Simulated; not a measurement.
# RhNb, PBE: a self-consistent calculation at fixed positions

Program: an electronic-structure code (development build), plane waves with its own PAW datasets. The cell is a known structure type with other elements put in, at an estimated volume. It was generated, and needn't be a real material.

## Input

Lengths are in Å, energies in eV and positions fractional. Keys for the starting density, mixing and convergence are left out.

```yaml
crystal:
  lattice:
    - [2.874626, 0.0, 0.0]
    - [0.0, 2.874626, 0.0]
    - [0.0, 0.0, 3.759288]
  atoms:
    - { symbol: Rh, position: [0.0, 0.0, 0.0] }
    - { symbol: Nb, position: [0.5, 0.5, 0.5] }
kpoints:
  mp_grid: { grid: [6, 6, 5], shift: [0.0, 0.0, 0.0] }
magnetization:
  spin_polarized: false
scf:
  occupations: { method: fermi_dirac }
  lower_state_search: "off"
hamiltonian:
  pseudopotentials: { kind: paw }
  xc: pbe
basis:
  ecutwfc: 420
```

## Result

- Free energy: -10955.9963 eV per cell, -5477.9981 eV per atom (its zero depends on the PAW datasets)
- Energy extrapolated to zero smearing: -10955.9611 eV per cell
- Valence electrons: 30
- k-points at the start of the run: 30
- Spin: not polarised

Electrons near each atom are the smooth valence density's integral over a sphere (radii in Å: Rh 1.40, Nb 1.40). The spheres may overlap, only waves up to 11 Å⁻¹ are summed, and the values aren't ionic charges.

| Atom | Electrons |
|---|---|
| Rh 1 | 16.49 |
| Nb 2 | 11.51 |

Long-wave Fourier components of the smooth valence density, as its integral over the cell times exp(-iG·r), in electrons:

| h k l | d, Å | Re | Im |
|---|---|---|---|
| 0 0 1 | 3.759 | 4.11 | 0.00 |
| 0 1 0 | 2.875 | 3.89 | 0.00 |
| 1 0 0 | 2.875 | 3.89 | 0.00 |
| 0 1 1 | 2.284 | 12.7 | 0.00 |
| 0 1 -1 | 2.284 | 12.7 | 0.00 |
| 1 0 1 | 2.284 | 12.7 | 0.00 |
| 1 0 -1 | 2.284 | 12.7 | 0.00 |
| 1 1 0 | 2.033 | 10.6 | 0.00 |
| 1 -1 0 | 2.033 | 10.6 | 0.00 |
| 0 0 2 | 1.880 | 9.27 | 0.00 |
| 1 1 1 | 1.788 | 2.56 | 0.00 |
| 1 1 -1 | 1.788 | 2.56 | 0.00 |
| 1 -1 1 | 1.788 | 2.56 | 0.00 |
| 1 -1 -1 | 1.788 | 2.56 | 0.00 |

This state isn't known to be the ground state.
